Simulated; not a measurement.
# Ba2CaTeO6, LC-ωPBE: a self-consistent calculation at fixed positions

Program: an electronic-structure code (development build), plane waves with its own PAW datasets. The cell is strained, with displaced atoms. It was generated, and needn't be a real material.

## Input

Lengths are in Å, energies in eV and positions fractional. Keys for the starting density, mixing and convergence are left out.

```yaml
crystal:
  lattice:
    - [-0.006731, 4.143936, 4.114305]
    - [4.092936, -0.000192, 4.107766]
    - [4.092872, 4.137332, -0.000127]
  atoms:
    - { symbol: Ba, position: [0.242025, 0.259917, 0.262391] }
    - { symbol: Ba, position: [0.737645, 0.753742, 0.75142] }
    - { symbol: Ca, position: [0.007166, 0.001076, 0.996562] }
    - { symbol: Te, position: [0.516413, 0.531093, 0.466663] }
    - { symbol: O, position: [0.749365, 0.233155, 0.284742] }
    - { symbol: O, position: [0.226745, 0.728376, 0.296507] }
    - { symbol: O, position: [0.257685, 0.718663, 0.736074] }
    - { symbol: O, position: [0.734889, 0.262571, 0.742221] }
    - { symbol: O, position: [0.27217, 0.270979, 0.70709] }
    - { symbol: O, position: [0.739137, 0.735307, 0.26976] }
kpoints:
  mp_grid: { grid: [2, 2, 2], shift: [0, 0, 0] }
magnetization:
  spin_polarized: false
scf:
  occupations: { method: gaussian, width: 0.0313 }
hamiltonian:
  pseudopotentials: { kind: paw }
  xc: lc_wpbe
basis:
  ecutwfc: 420
```

## Result

The hybrid ran on the mesh above. Its free energy and density were then corrected to a 4×4×4 mesh, by adding the change that a PBE run showed between the two meshes.

- Free energy: -24108.5897 eV per cell, -2410.8590 eV per atom (its zero depends on the PAW datasets)
- Valence electrons: 82
- k-points at the start of the run: 8
- Spin: not polarised

Electrons near each atom are the smooth valence density's integral over a sphere (radii in Å: Ba 1.40, Ca 1.40, Te 1.40, O 0.95). The spheres may overlap, only waves up to 11 Å⁻¹ are summed, and the values aren't ionic charges.

| Atom | Electrons |
|---|---|
| Ba 1 | 7.37 |
| Ba 2 | 7.36 |
| Ca 3 | 9.00 |
| Te 4 | 15.35 |
| O 5 | 5.75 |
| O 6 | 5.78 |
| O 7 | 5.81 |
| O 8 | 5.73 |
| O 9 | 5.73 |
| O 10 | 5.91 |

Long-wave Fourier components of the smooth valence density, as its integral over the cell times exp(-iG·r), in electrons:

| h k l | d, Å | Re | Im |
|---|---|---|---|
| 1 0 0 | 4.760 | -5.81 | 0.88 |
| 0 1 0 | 4.750 | -7.47 | 2.01 |
| 0 0 1 | 4.750 | -10.4 | -1.96 |
| 1 1 1 | 4.750 | -6.18 | 0.61 |
| 1 0 1 | 4.141 | 18.0 | 0.29 |
| 1 1 0 | 4.111 | 17.6 | -0.40 |
| 0 1 1 | 4.096 | 18.3 | -0.13 |
| 2 1 1 | 2.920 | 11.7 | -2.65 |
| 0 1 -1 | 2.915 | 11.8 | -2.24 |
| 1 -1 0 | 2.914 | 12.0 | 1.88 |
| 1 1 2 | 2.910 | 12.3 | 2.23 |
| 1 0 -1 | 2.904 | 11.5 | 0.26 |
| 1 2 1 | 2.899 | 11.8 | -4.46 |
| 2 0 1 | 2.495 | -1.09 | -0.27 |

This state isn't known to be the ground state.
